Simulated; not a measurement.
# Dy2Cl4, PBE: a self-consistent calculation at fixed positions

Program: an electronic-structure code (development build), plane waves with its own PAW datasets. The cell is a known structure type with other elements put in, at an estimated volume. It was generated, and needn't be a real material.

## Input

Lengths are in Å, energies in eV and positions fractional. Keys for the starting density, mixing and convergence are left out.

```yaml
crystal:
  lattice:
    - [3.39244964, 3.39244964, 0.0]
    - [-3.39244964, 3.39244964, 0.0]
    - [0.0, 0.0, 6.78489928]
  atoms:
    - { symbol: Dy, position: [0.0, 0.0, 0.0], spin: 4.0 }
    - { symbol: Dy, position: [0.5, 0.5, 0.5], spin: 4.0 }
    - { symbol: Cl, position: [0.5, 0.0, 0.25] }
    - { symbol: Cl, position: [0.0, 0.5, 0.75] }
    - { symbol: Cl, position: [0.5, 0.0, 0.75] }
    - { symbol: Cl, position: [0.0, 0.5, 0.25] }
kpoints:
  mp_grid: { grid: [4, 4, 3], shift: [0.5, 0.5, 0.5] }
magnetization:
  spin_polarized: true
scf:
  occupations: { method: fermi_dirac }
hamiltonian:
  pseudopotentials: { kind: paw }
  xc: pbe
basis:
  ecutwfc: 420
```

## Result

- Free energy: -25541.6746 eV per cell, -4256.9458 eV per atom (its zero depends on the PAW datasets)
- Energy extrapolated to zero smearing: -25541.5972 eV per cell
- Valence electrons: 68
- k-points at the start of the run: 24 (the crystal's symmetry wasn't imposed)
- Spin: collinear
- Total spin moment of the cell: about 8.4 μB

Electrons near each atom are the smooth valence density's integral over a sphere (radii in Å: Dy 1.40, Cl 1.28). The spheres may overlap, only waves up to 11 Å⁻¹ are summed, and the values aren't ionic charges. The spin moments are the program's own, from other spheres that don't overlap.

| Atom | Electrons | Spin moment, μB |
|---|---|---|
| Dy 1 | 17.83 | 4.15 |
| Dy 2 | 17.83 | 4.15 |
| Cl 3 | 6.27 | 0.00 |
| Cl 4 | 6.27 | 0.00 |
| Cl 5 | 6.27 | 0.00 |
| Cl 6 | 6.27 | 0.00 |

Long-wave Fourier components of the smooth valence density, as the integral over the cell of the density times exp(-iG·r), in electrons:

| h k l | d, Å | Re | Im |
|---|---|---|---|
| 0 1 1 | 3.917 | 29.7 | 0.00 |
| 0 1 -1 | 3.917 | 29.7 | 0.00 |
| 1 0 1 | 3.917 | 29.7 | 0.00 |
| 1 0 -1 | 3.917 | 29.7 | 0.00 |
| 0 0 2 | 3.392 | 11.0 | 0.00 |
| 1 1 0 | 3.392 | 11.0 | 0.00 |
| 1 -1 0 | 3.392 | 11.0 | 0.00 |
| 0 2 0 | 2.399 | 30.8 | 0.00 |
| 1 1 2 | 2.399 | 30.8 | 0.00 |
| 1 1 -2 | 2.399 | 30.8 | 0.00 |
| 1 -1 2 | 2.399 | 30.8 | 0.00 |
| 1 -1 -2 | 2.399 | 30.8 | 0.00 |
| 2 0 0 | 2.399 | 30.8 | 0.00 |
| 0 1 3 | 2.046 | 18.1 | 0.00 |

This state isn't known to be the ground state. An open f shell has many self-consistent states, and a run often ends in a higher one.
